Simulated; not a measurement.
# La3In, PBE: a self-consistent calculation at fixed positions

Program: an electronic-structure code (development build), plane waves with its own PAW datasets. The cell is strained, with displaced atoms. It was generated, and needn't be a real material.

## Input

Lengths are in Å, energies in eV and positions fractional. Keys for the starting density, mixing and convergence are left out.

```yaml
crystal:
  lattice:
    - [5.083249, -0.015649, -0.102142]
    - [-0.015649, 4.925958, -0.06521]
    - [-0.102142, -0.06521, 5.000604]
  atoms:
    - { symbol: La, position: [0.01818, 0.484452, 0.475514] }
    - { symbol: La, position: [0.487002, 0.00445, 0.516342] }
    - { symbol: La, position: [0.488604, 0.500963, 0.000522] }
    - { symbol: In, position: [0.029029, 0.99475, 0.007521] }
kpoints:
  mp_grid: { grid: [4, 4, 4], shift: [0.5, 0.0, 0.0] }
magnetization:
  spin_polarized: false
scf:
  occupations: { method: fermi_dirac }
  lower_state_search: "off"
hamiltonian:
  pseudopotentials: { kind: paw }
  xc: pbe
basis:
  ecutwfc: 420
```

## Result

- Free energy: -24349.2469 eV per cell, -6087.3117 eV per atom (its zero depends on the PAW datasets)
- Energy extrapolated to zero smearing: -24349.1639 eV per cell
- Valence electrons: 46
- k-points at the start of the run: 32
- Spin: not polarised

Electrons near each atom are the smooth valence density's integral over a sphere (radii in Å: La 1.40, In 1.40). The spheres may overlap, only waves up to 11 Å⁻¹ are summed, and the values aren't ionic charges.

| Atom | Electrons |
|---|---|
| La 1 | 8.32 |
| La 2 | 8.33 |
| La 3 | 8.33 |
| In 4 | 11.52 |

Long-wave Fourier components of the smooth valence density, as its integral over the cell times exp(-iG·r), in electrons:

| h k l | d, Å | Re | Im |
|---|---|---|---|
| 1 0 0 | 5.080 | 2.94 | -3.94 |
| 0 0 1 | 4.996 | 3.26 | -0.90 |
| 0 1 0 | 4.925 | 3.18 | -0.53 |
| 1 0 -1 | 3.637 | 3.60 | 0.79 |
| 0 1 -1 | 3.555 | 3.55 | 0.05 |
| 1 -1 0 | 3.548 | 3.51 | -0.95 |
| 1 1 0 | 3.523 | 3.49 | -1.14 |
| 1 0 1 | 3.492 | 3.39 | -2.59 |
| 0 1 1 | 3.462 | 3.49 | 1.78 |
| 1 1 -1 | 2.946 | 18.7 | -0.55 |
| 1 -1 -1 | 2.906 | 18.0 | -1.47 |
| 1 -1 1 | 2.880 | 18.0 | -1.80 |
| 1 1 1 | 2.818 | 17.4 | -0.88 |
| 2 0 0 | 2.540 | 14.4 | -2.01 |

This state isn't known to be the ground state.
